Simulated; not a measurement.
# Cu2FeB6N6, LDA: a self-consistent calculation at fixed positions

Program: an electronic-structure code (development build), plane waves with its own PAW datasets. The cell is a known structure type with other elements put in, at an estimated volume. It was generated, and needn't be a real material.

## Input

Lengths are in Å, energies in eV and positions fractional. Keys for the starting density, mixing and convergence are left out.

```yaml
crystal:
  lattice:
    - [0.0, 4.876778, 4.876778]
    - [4.876778, 0.0, 4.876778]
    - [4.876778, 4.876778, 0.0]
  atoms:
    - { symbol: Cu, position: [0.5, 0.5, 0.5] }
    - { symbol: Cu, position: [0.25, 0.25, 0.25] }
    - { symbol: Fe, position: [0.0, 0.0, 0.0] }
    - { symbol: B, position: [0.81, 0.19, 0.19] }
    - { symbol: B, position: [0.81, 0.19, 0.81] }
    - { symbol: B, position: [0.19, 0.81, 0.81] }
    - { symbol: B, position: [0.19, 0.81, 0.19] }
    - { symbol: B, position: [0.81, 0.81, 0.19] }
    - { symbol: B, position: [0.19, 0.19, 0.81] }
    - { symbol: "N", position: [0.69, 0.31, 0.31] }
    - { symbol: "N", position: [0.69, 0.31, 0.69] }
    - { symbol: "N", position: [0.31, 0.69, 0.69] }
    - { symbol: "N", position: [0.31, 0.69, 0.31] }
    - { symbol: "N", position: [0.69, 0.69, 0.31] }
    - { symbol: "N", position: [0.31, 0.31, 0.69] }
kpoints:
  mp_grid: { grid: [3, 3, 3], shift: [0.0, 0.0, 0.0] }
magnetization:
  spin_polarized: false
scf:
  occupations: { method: gaussian, width: 0.044 }
  lower_state_search: "off"
hamiltonian:
  pseudopotentials: { kind: paw }
  xc: lda
basis:
  ecutwfc: 420
```

## Result

- Free energy: -20649.5549 eV per cell, -1376.6370 eV per atom (its zero depends on the PAW datasets)
- Energy extrapolated to zero smearing: -20649.5366 eV per cell
- Valence electrons: 102
- k-points at the start of the run: 4
- Spin: not polarised

Electrons near each atom are the smooth valence density's integral over a sphere (radii in Å: Cu 1.40, Fe 1.40, B 1.15, N 1.02). The spheres may overlap, only waves up to 11 Å⁻¹ are summed, and the values aren't ionic charges.

| Atom | Electrons |
|---|---|
| Cu 1 | 20.48 |
| Cu 2 | 17.62 |
| Fe 3 | 17.53 |
| B 4 | 4.25 |
| B 5 | 4.25 |
| B 6 | 4.25 |
| B 7 | 4.25 |
| B 8 | 4.25 |
| B 9 | 4.25 |
| N 10 | 5.16 |
| N 11 | 5.16 |
| N 12 | 5.16 |
| N 13 | 5.16 |
| N 14 | 5.16 |
| N 15 | 5.16 |

Long-wave Fourier components of the smooth valence density, as its integral over the cell times exp(-iG·r), in electrons:

| h k l | d, Å | Re | Im |
|---|---|---|---|
| 0 0 1 | 5.631 | -7.52 | -17.1 |
| 0 1 0 | 5.631 | -7.52 | -17.1 |
| 1 0 0 | 5.631 | -7.52 | -17.1 |
| 1 1 1 | 5.631 | -7.52 | 17.1 |
| 0 1 1 | 4.877 | 30.4 | 0.00 |
| 1 0 1 | 4.877 | 30.4 | 0.00 |
| 1 1 0 | 4.877 | 30.4 | 0.00 |
| 0 1 -1 | 3.448 | 37.7 | 0.00 |
| 1 0 -1 | 3.448 | 37.7 | 0.00 |
| 1 1 2 | 3.448 | 37.7 | 0.00 |
| 1 2 1 | 3.448 | 37.7 | 0.00 |
| 1 -1 0 | 3.448 | 37.7 | 0.00 |
| 2 1 1 | 3.448 | 37.7 | 0.00 |
| 0 1 2 | 2.941 | -1.99 | 14.4 |

This state isn't known to be the ground state.
